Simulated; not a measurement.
# K2Ho2S4, PBE: a self-consistent calculation at fixed positions

Program: an electronic-structure code (development build), plane waves with its own PAW datasets. The cell is strained, with displaced atoms. It was generated, and needn't be a real material.

## Input

Lengths are in Å, energies in eV and positions fractional. Keys for the starting density, mixing and convergence are left out.

```yaml
crystal:
  lattice:
    - [5.92236, 3.4978, 0.034881]
    - [-1.978998, 3.50625, 0.016888]
    - [-1.960197, 1.21507, 7.253052]
  atoms:
    - { symbol: K, position: [0.967326, 0.004767, 0.982615] }
    - { symbol: K, position: [0.502243, 0.507232, 0.012149] }
    - { symbol: Ho, position: [0.236461, 0.236881, 0.513403] }
    - { symbol: Ho, position: [0.726848, 0.763947, 0.508662] }
    - { symbol: S, position: [0.085482, 0.660627, 0.698512] }
    - { symbol: S, position: [0.585873, 0.156231, 0.675726] }
    - { symbol: S, position: [0.379763, 0.839872, 0.325444] }
    - { symbol: S, position: [0.871221, 0.363848, 0.29608] }
kpoints:
  mp_grid: { grid: [3, 5, 3], shift: [0.5, 0.0, 0.0] }
magnetization:
  spin_polarized: true
scf:
  occupations: { method: fermi_dirac }
hamiltonian:
  pseudopotentials: { kind: paw }
  xc: pbe
basis:
  ecutwfc: 420
```

## Result

- Free energy: -29336.2741 eV per cell, -3667.0343 eV per atom (its zero depends on the PAW datasets)
- Energy extrapolated to zero smearing: -29336.2574 eV per cell
- Valence electrons: 84
- k-points at the start of the run: 23
- Spin: collinear
- Total spin moment of the cell: about 0.0 μB

Electrons near each atom are the smooth valence density's integral over a sphere (radii in Å: K 1.40, Ho 1.40, S 1.32). The spheres may overlap, only waves up to 11 Å⁻¹ are summed, and the values aren't ionic charges. The spin moments are the program's own, from other spheres that don't overlap.

| Atom | Electrons | Spin moment, μB |
|---|---|---|
| K 1 | 7.86 | 0.00 |
| K 2 | 7.85 | 0.00 |
| Ho 3 | 18.90 | -3.78 |
| Ho 4 | 18.94 | 3.79 |
| S 5 | 5.44 | -0.01 |
| S 6 | 5.53 | 0.01 |
| S 7 | 5.45 | -0.01 |
| S 8 | 5.37 | 0.01 |

Long-wave Fourier components of the smooth valence density, as the integral over the cell of the density times exp(-iG·r), in electrons:

| h k l | d, Å | Re | Im |
|---|---|---|---|
| 0 0 1 | 7.250 | -30.4 | 2.79 |
| 1 0 0 | 6.803 | -1.43 | 1.78 |
| 1 0 -1 | 5.369 | 1.18 | 0.35 |
| 1 0 1 | 4.634 | 2.87 | 3.08 |
| 0 1 1 | 3.887 | -2.85 | 1.69 |
| 0 1 0 | 3.870 | 2.29 | 0.51 |
| 0 0 2 | 3.625 | 31.3 | -3.97 |
| 1 1 0 | 3.453 | -17.1 | -2.55 |
| 1 0 -2 | 3.413 | -1.93 | -1.05 |
| 1 -1 -1 | 3.403 | -16.1 | -3.91 |
| 2 0 0 | 3.401 | -14.3 | -3.77 |
| 1 1 1 | 3.347 | 27.5 | 0.89 |
| 1 -1 0 | 3.282 | 27.1 | 2.94 |
| 2 0 -1 | 3.269 | 25.8 | 7.38 |

This state isn't known to be the ground state. An open f shell has many self-consistent states, and a run often ends in a higher one.
